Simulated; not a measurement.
# CrP, PBE: a self-consistent calculation at fixed positions

Program: an electronic-structure code (development build), plane waves with its own PAW datasets. The cell is a known structure type with other elements put in, at an estimated volume. It was generated, and needn't be a real material.

## Input

Lengths are in Å, energies in eV and positions fractional. Keys for the starting density, mixing and convergence are left out.

```yaml
crystal:
  lattice:
    - [0.0, 2.54835301, 2.54835301]
    - [2.54835301, 0.0, 2.54835301]
    - [2.54835301, 2.54835301, 0.0]
  atoms:
    - { symbol: Cr, position: [0.0, 0.0, 0.0], spin: 3.0 }
    - { symbol: P, position: [0.5, 0.5, 0.5] }
kpoints:
  mp_grid: { grid: [6, 6, 6], shift: [0.0, 0.0, 0.0] }
magnetization:
  spin_polarized: true
scf:
  occupations: { method: fermi_dirac, width: 0.0212 }
hamiltonian:
  pseudopotentials: { kind: paw }
  xc: pbe
basis:
  ecutwfc: 420
```

## Result

- Free energy: -4133.6605 eV per cell, -2066.8303 eV per atom (its zero depends on the PAW datasets)
- Energy extrapolated to zero smearing: -4133.6585 eV per cell
- Valence electrons: 19
- k-points at the start of the run: 16
- Spin: collinear
- Total spin moment of the cell: about 3.0 μB

Electrons near each atom are the smooth valence density's integral over a sphere (radii in Å: Cr 1.40, P 1.39). The spheres may overlap, only waves up to 11 Å⁻¹ are summed, and the values aren't ionic charges. The spin moments are the program's own, from other spheres that don't overlap.

| Atom | Electrons | Spin moment, μB |
|---|---|---|
| Cr 1 | 13.18 | 2.86 |
| P 2 | 4.59 | -0.17 |

Long-wave Fourier components of the smooth valence density, as the integral over the cell of the density times exp(-iG·r), in electrons:

| h k l | d, Å | Re | Im |
|---|---|---|---|
| 0 0 1 | 2.943 | 7.53 | 0.00 |
| 0 1 0 | 2.943 | 7.53 | 0.00 |
| 1 0 0 | 2.943 | 7.53 | 0.00 |
| 1 1 1 | 2.943 | 7.53 | 0.00 |
| 0 1 1 | 2.548 | 9.41 | 0.00 |
| 1 0 1 | 2.548 | 9.41 | 0.00 |
| 1 1 0 | 2.548 | 9.41 | 0.00 |
| 0 1 -1 | 1.802 | 5.95 | 0.00 |
| 1 0 -1 | 1.802 | 5.95 | 0.00 |
| 1 1 2 | 1.802 | 5.95 | 0.00 |
| 1 2 1 | 1.802 | 5.95 | 0.00 |
| 1 -1 0 | 1.802 | 5.95 | 0.00 |
| 2 1 1 | 1.802 | 5.95 | 0.00 |
| 0 1 2 | 1.537 | 4.89 | 0.00 |

This state isn't known to be the ground state.
